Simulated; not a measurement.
# Lu2Ge2Al, r2SCAN: a self-consistent calculation at fixed positions

Program: an electronic-structure code (development build), plane waves with its own PAW datasets. The cell is a known structure type with other elements put in, at an estimated volume. It was generated, and needn't be a real material.

## Input

Lengths are in Å, energies in eV and positions fractional. Keys for the starting density, mixing and convergence are left out.

```yaml
crystal:
  lattice:
    - [0.0, 0.0, 4.061237]
    - [4.271354, -2.873622, 2.030619]
    - [4.271354, 2.873622, -2.030619]
  atoms:
    - { symbol: Lu, position: [0.5, 0.71113, 0.71113] }
    - { symbol: Lu, position: [0.5, 0.28887, 0.28887] }
    - { symbol: Ge, position: [0.7893, 0.7107, 0.2893] }
    - { symbol: Ge, position: [0.2107, 0.2893, 0.7107] }
    - { symbol: Al, position: [0.0, 0.0, 0.0] }
kpoints:
  mp_grid: { grid: [5, 4, 4], shift: [0.0, 0.0, 0.0] }
magnetization:
  spin_polarized: false
scf:
  occupations: { method: fermi_dirac }
  lower_state_search: "off"
hamiltonian:
  pseudopotentials: { kind: paw }
  xc: r2scan
basis:
  ecutwfc: 500
```

## Result

- Free energy: -38637.3443 eV per cell, -7727.4689 eV per atom (its zero depends on the PAW datasets)
- Energy extrapolated to zero smearing: -38637.3177 eV per cell
- Valence electrons: 81
- k-points at the start of the run: 27
- Spin: not polarised

Electrons near each atom are the smooth valence density's integral over a sphere (radii in Å: Lu 1.40, Ge 1.40, Al 1.40). The spheres may overlap, only waves up to 11 Å⁻¹ are summed, and the values aren't ionic charges.

| Atom | Electrons |
|---|---|
| Lu 1 | 22.87 |
| Lu 2 | 22.87 |
| Ge 3 | 13.28 |
| Ge 4 | 13.28 |
| Al 5 | 2.12 |

Long-wave Fourier components of the smooth valence density, as its integral over the cell times exp(-iG·r), in electrons:

| h k l | d, Å | Re | Im |
|---|---|---|---|
| 0 0 1 | 4.769 | -14.4 | 0.00 |
| 0 1 0 | 4.769 | -14.4 | 0.00 |
| 0 1 1 | 4.271 | -11.6 | 0.00 |
| 1 0 -1 | 3.668 | -11.4 | 0.00 |
| 1 1 0 | 3.668 | -11.4 | 0.00 |
| 1 0 0 | 3.317 | -30.5 | 0.00 |
| 1 1 -1 | 3.317 | -30.5 | 0.00 |
| 0 1 -1 | 2.874 | 17.1 | 0.00 |
| 1 0 -2 | 2.620 | 32.3 | 0.00 |
| 1 1 1 | 2.620 | 32.3 | 0.00 |
| 1 2 0 | 2.620 | 32.3 | 0.00 |
| 1 -1 -1 | 2.620 | 32.3 | 0.00 |
| 0 1 2 | 2.552 | 16.5 | 0.00 |
| 0 2 1 | 2.552 | 16.5 | 0.00 |

This state isn't known to be the ground state.
